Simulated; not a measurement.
# SeC2F2H4, a composed functional: a self-consistent calculation at fixed positions

Program: an electronic-structure code (development build), plane waves with its own PAW datasets. The system is an isolated atom, molecule or cluster in a periodic box. It carries a charge of +1 e.

## Input

Lengths are in Å, energies in eV and positions fractional. Keys for the starting density, mixing and convergence are left out.

```yaml
crystal:
  lattice:
    - [11.644518, 0.0, 0.0]
    - [0.0, 12.492909, 0.0]
    - [0.0, 0.0, 11.608044]
  atoms:
    - { symbol: Se, position: [0.419981116, 0.404345382, 0.462523553], spin: 0.2 }
    - { symbol: C, position: [0.551552584, 0.477240515, 0.534291173], spin: 0.2 }
    - { symbol: C, position: [0.571458027, 0.585428812, 0.48474796], spin: 0.2 }
    - { symbol: F, position: [0.363859238, 0.358959584, 0.592223738], spin: 0.2 }
    - { symbol: H, position: [0.531343314, 0.482238063, 0.622342831], spin: 0.0 }
    - { symbol: H, position: [0.630123775, 0.43127806, 0.524214883], spin: 0.0 }
    - { symbol: H, position: [0.492074969, 0.634438018, 0.480953914], spin: 0.0 }
    - { symbol: H, position: [0.636140762, 0.641040416, 0.532983644], spin: 0.0 }
    - { symbol: F, position: [0.612367939, 0.581378958, 0.377657169], spin: 0.2 }
kpoints:
  mp_grid: { grid: [1, 1, 1], shift: [0, 0, 0] }
magnetization:
  spin_polarized: true
scf:
  occupations: { method: fermi_dirac, width: 0.0477 }
hamiltonian:
  pseudopotentials: { kind: paw }
  xc:
    exchange: pbe
    correlation: pbe
    exx: { coeff: 0.396, omega: 0.218 }
basis:
  ecutwfc: 420
total_charge: 1
```

## Result

- Free energy: -7644.5639 eV per cell, -849.3960 eV per atom (its zero depends on the PAW datasets)
- Valence electrons: 41
- k-points at the start of the run: 1
- Spin: collinear
- Total spin moment of the cell: about 1.0 μB

Electrons near each atom are the smooth valence density's integral over a sphere (radii in Å: Se 1.40, C 1.06, F 0.96, H 0.66). The spheres may overlap, only waves up to 11 Å⁻¹ are summed, and the values aren't ionic charges. The spin moments are the program's own, from other spheres that don't overlap.

| Atom | Electrons | Spin moment, μB |
|---|---|---|
| Se 1 | 15.17 | 0.20 |
| C 2 | 4.56 | 0.00 |
| C 3 | 5.01 | 0.01 |
| F 4 | 6.71 | 0.07 |
| H 5 | 0.91 | 0.00 |
| H 6 | 0.86 | 0.01 |
| H 7 | 0.87 | 0.00 |
| H 8 | 0.78 | 0.00 |
| F 9 | 6.92 | 0.00 |

Long-wave Fourier components of the smooth valence density, as the integral over the cell of the density times exp(-iG·r), in electrons:

| h k l | d, Å | Re | Im |
|---|---|---|---|
| 0 1 0 | 12.493 | -32.7 | -8.10 |
| 1 0 0 | 11.645 | -32.9 | -3.57 |
| 0 0 1 | 11.608 | -36.0 | -3.24 |
| 1 1 0 | 8.518 | 15.6 | 7.62 |
| 1 -1 0 | 8.518 | 37.5 | -4.68 |
| 0 1 1 | 8.504 | 32.5 | 11.1 |
| 0 1 -1 | 8.504 | 25.1 | 4.41 |
| 1 0 1 | 8.221 | 33.0 | 6.83 |
| 1 0 -1 | 8.221 | 25.3 | 0.84 |
| 1 1 1 | 6.867 | -19.2 | -10.4 |
| 1 1 -1 | 6.867 | -9.10 | -5.36 |
| 1 -1 1 | 6.867 | -33.2 | 0.86 |
| 1 -1 -1 | 6.867 | -32.5 | 7.16 |
| 0 2 0 | 6.247 | 13.3 | 10.9 |

This state isn't known to be the ground state.
